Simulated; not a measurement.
# Au, r2SCAN: a self-consistent calculation at fixed positions

Program: an electronic-structure code (development build), plane waves with its own PAW datasets. The cell matches entry 1100138 of the Crystallography Open Database, at 0.980 times its volume per atom.

## Input

Lengths are in Å, energies in eV and positions fractional. Keys for the starting density, mixing and convergence are left out.

```yaml
crystal:
  lattice:
    - [0.0, 2.020979, 2.020979]
    - [2.020979, 0.0, 2.020979]
    - [2.020979, 2.020979, 0.0]
  atoms:
    - { symbol: Au, position: [0.0, 0.0, 0.0] }
kpoints:
  mp_grid: { grid: [8, 8, 8], shift: [0.0, 0.0, 0.0] }
magnetization:
  spin_polarized: false
scf:
  occupations: { method: fermi_dirac, width: 0.0125 }
  lower_state_search: "off"
hamiltonian:
  pseudopotentials: { kind: paw }
  xc: r2scan
basis:
  ecutwfc: 500
```

## Result

- Free energy: -13163.4311 eV per cell, -13163.4311 eV per atom (its zero depends on the PAW datasets)
- Energy extrapolated to zero smearing: -13163.4306 eV per cell
- Valence electrons: 19
- k-points at the start of the run: 29
- Spin: not polarised

Electrons near each atom are the smooth valence density's integral over a sphere (radii in Å: Au 1.40). The spheres may overlap, only waves up to 11 Å⁻¹ are summed, and the values aren't ionic charges.

| Atom | Electrons |
|---|---|
| Au 1 | 17.95 |

Long-wave Fourier components of the smooth valence density, as its integral over the cell times exp(-iG·r), in electrons:

| h k l | d, Å | Re | Im |
|---|---|---|---|
| 0 0 1 | 2.334 | 8.93 | 0.00 |
| 0 1 0 | 2.334 | 8.93 | 0.00 |
| 1 0 0 | 2.334 | 8.93 | 0.00 |
| 1 1 1 | 2.334 | 8.93 | 0.00 |
| 0 1 1 | 2.021 | 7.21 | 0.00 |
| 1 0 1 | 2.021 | 7.21 | 0.00 |
| 1 1 0 | 2.021 | 7.21 | 0.00 |
| 0 1 -1 | 1.429 | 3.29 | 0.00 |
| 1 0 -1 | 1.429 | 3.29 | 0.00 |
| 1 1 2 | 1.429 | 3.29 | 0.00 |
| 1 -1 0 | 1.429 | 3.29 | 0.00 |
| 1 2 1 | 1.429 | 3.29 | 0.00 |
| 2 1 1 | 1.429 | 3.29 | 0.00 |
| 0 1 2 | 1.219 | 1.82 | 0.00 |

This state isn't known to be the ground state.
